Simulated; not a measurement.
# Eu2N2, r2SCAN +U: a self-consistent calculation at fixed positions

Program: an electronic-structure code (development build), plane waves with its own PAW datasets. The cell is a known structure type with other elements put in, at an estimated volume. It was generated, and needn't be a real material.

## Input

Lengths are in Å, energies in eV and positions fractional. Keys for the starting density, mixing and convergence are left out.

```yaml
crystal:
  lattice:
    - [4.90167103, 2.45083552, 2.45083552]
    - [2.45083552, 4.90167103, 2.45083552]
    - [2.45083552, 2.45083552, 4.90167103]
  atoms:
    - { symbol: Eu, position: [0.0, 0.0, 0.0], spin: 6.0 }
    - { symbol: Eu, position: [0.5, 0.5, 0.5], spin: 6.0 }
    - { symbol: "N", position: [0.25, 0.25, 0.25] }
    - { symbol: "N", position: [0.75, 0.75, 0.75] }
kpoints:
  mp_grid: { grid: [6, 6, 6], shift: [0.5, 0.5, 0.5] }
magnetization:
  spin_polarized: true
scf:
  occupations: { method: fermi_dirac }
hamiltonian:
  pseudopotentials: { kind: paw }
  xc: r2scan
  hubbard:
    projectors: all-electron-ortho-atomic
    sites: [{ species: Eu, l: f, u_eff: 2.69 }]
basis:
  ecutwfc: 500
```

## Result

- Free energy: -18333.4610 eV per cell, -4583.3652 eV per atom (its zero depends on the PAW datasets)
- Energy extrapolated to zero smearing: -18333.4487 eV per cell
- Valence electrons: 44
- k-points at the start of the run: 108 (the crystal's symmetry wasn't imposed)
- Spin: collinear
- Total spin moment of the cell: about 12.0 μB

Electrons near each atom are the smooth valence density's integral over a sphere (radii in Å: Eu 1.40, N 1.02). The spheres may overlap, only waves up to 11 Å⁻¹ are summed, and the values aren't ionic charges. The spin moments are the program's own, from other spheres that don't overlap.

| Atom | Electrons | Spin moment, μB |
|---|---|---|
| Eu 1 | 14.87 | 6.02 |
| Eu 2 | 14.87 | 6.02 |
| N 3 | 4.89 | -0.24 |
| N 4 | 4.89 | -0.24 |

Long-wave Fourier components of the smooth valence density, as its integral over the cell times exp(-iG·r), in electrons:

| h k l | d, Å | Re | Im |
|---|---|---|---|
| 2 2 2 | 2.830 | 11.4 | 0.00 |
| 1 1 0 | 2.830 | 11.4 | 0.00 |
| 0 1 1 | 2.830 | 11.4 | 0.00 |
| 1 0 1 | 2.830 | 11.4 | 0.00 |
| 2 1 1 | 2.451 | 21.4 | 0.00 |
| 1 1 2 | 2.451 | 21.3 | 0.00 |
| 1 2 1 | 2.451 | 21.3 | 0.00 |
| 3 2 3 | 1.733 | 11.8 | 0.00 |
| 3 3 2 | 1.733 | 11.8 | 0.00 |
| 2 3 3 | 1.733 | 11.8 | 0.00 |
| 0 1 -1 | 1.733 | 11.8 | 0.00 |
| 1 0 -1 | 1.733 | 11.8 | 0.00 |
| 1 -1 0 | 1.733 | 11.8 | 0.00 |
| 2 1 0 | 1.657 | 0.02 | 0.00 |

This state isn't known to be the ground state.
